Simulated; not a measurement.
# Ca2Ti2Si2S10, a composed functional: a self-consistent calculation at fixed positions

Program: an electronic-structure code (development build), plane waves with its own PAW datasets. The cell is a known structure type with other elements put in, then strained and with its atoms displaced. It was generated, and needn't be a real material.

## Input

Lengths are in Å, energies in eV and positions fractional. Keys for the starting density, mixing and convergence are left out.

```yaml
crystal:
  lattice:
    - [-8.286158, -0.198178, -0.013555]
    - [-1.658209, -5.339691, 3.752972]
    - [-1.413306, 5.149108, 3.583829]
  atoms:
    - { symbol: Ca, position: [0.744415, 0.847326, 0.682831] }
    - { symbol: Ca, position: [0.229112, 0.160689, 0.334397] }
    - { symbol: Ti, position: [0.500648, 0.490323, 0.974813] }
    - { symbol: Ti, position: [0.990905, 0.494195, 0.995679] }
    - { symbol: Si, position: [0.26679, 0.823164, 0.669644] }
    - { symbol: Si, position: [0.772883, 0.185505, 0.308024] }
    - { symbol: S, position: [0.250546, 0.426864, 0.068326] }
    - { symbol: S, position: [0.748473, 0.552966, 0.933414] }
    - { symbol: S, position: [0.087846, 0.121072, 0.752389] }
    - { symbol: S, position: [0.392496, 0.756138, 0.397995] }
    - { symbol: S, position: [0.918849, 0.858395, 0.233508] }
    - { symbol: S, position: [0.579241, 0.267269, 0.625288] }
    - { symbol: S, position: [0.613472, 0.193988, 0.135065] }
    - { symbol: S, position: [0.891786, 0.397672, 0.326041] }
    - { symbol: S, position: [0.36462, 0.819949, 0.892532] }
    - { symbol: S, position: [0.116033, 0.617036, 0.71031] }
kpoints:
  mp_grid: { grid: [3, 3, 3], shift: [0.0, 0.5, 0.0] }
magnetization:
  spin_polarized: false
scf:
  occupations: { method: fermi_dirac }
  lower_state_search: "off"
hamiltonian:
  pseudopotentials: { kind: paw }
  xc:
    exchange: { pbe: { weight: 1.0, kappa: 0.469, mu: 0.2701 } }
    correlation: { pbe: { weight: 1.0, beta: 0.0462 } }
basis:
  ecutwfc: 420
```

## Result

- Free energy: -19050.8730 eV per cell, -1190.6796 eV per atom (its zero depends on the PAW datasets)
- Energy extrapolated to zero smearing: -19050.8659 eV per cell
- Valence electrons: 112
- k-points at the start of the run: 14
- Spin: not polarised

Electrons near each atom are the smooth valence density's integral over a sphere (radii in Å: Ca 1.40, Ti 1.40, Si 1.40, S 1.32). The spheres may overlap, only waves up to 11 Å⁻¹ are summed, and the values aren't ionic charges.

| Atom | Electrons |
|---|---|
| Ca 1 | 8.33 |
| Ca 2 | 8.40 |
| Ti 3 | 11.44 |
| Ti 4 | 11.58 |
| Si 5 | 5.78 |
| Si 6 | 4.86 |
| S 7 | 5.53 |
| S 8 | 5.66 |
| S 9 | 5.60 |
| S 10 | 5.86 |
| S 11 | 5.53 |
| S 12 | 5.55 |
| S 13 | 5.68 |
| S 14 | 5.68 |
| S 15 | 5.82 |
| S 16 | 5.51 |

Long-wave Fourier components of the smooth valence density, as its integral over the cell times exp(-iG·r), in electrons:

| h k l | d, Å | Re | Im |
|---|---|---|---|
| 1 0 0 | 7.646 | 1.84 | -1.08 |
| 0 1 0 | 6.104 | -15.7 | -1.21 |
| 0 0 1 | 5.922 | 16.2 | 2.47 |
| 1 1 0 | 5.823 | -1.98 | -1.73 |
| 1 0 1 | 5.528 | -2.83 | -1.51 |
| 0 1 -1 | 5.238 | -10.8 | 1.06 |
| 1 1 -1 | 4.386 | 1.42 | 0.30 |
| 1 -1 1 | 4.260 | -1.82 | -0.48 |
| 1 -1 0 | 4.138 | -0.34 | -1.65 |
| 1 0 -1 | 4.134 | 1.10 | 3.83 |
| 1 1 1 | 3.952 | -1.45 | 2.80 |
| 2 1 0 | 3.882 | -32.2 | -3.83 |
| 2 0 0 | 3.823 | 0.67 | -0.19 |
| 2 0 1 | 3.749 | 26.1 | 1.72 |

This state isn't known to be the ground state.
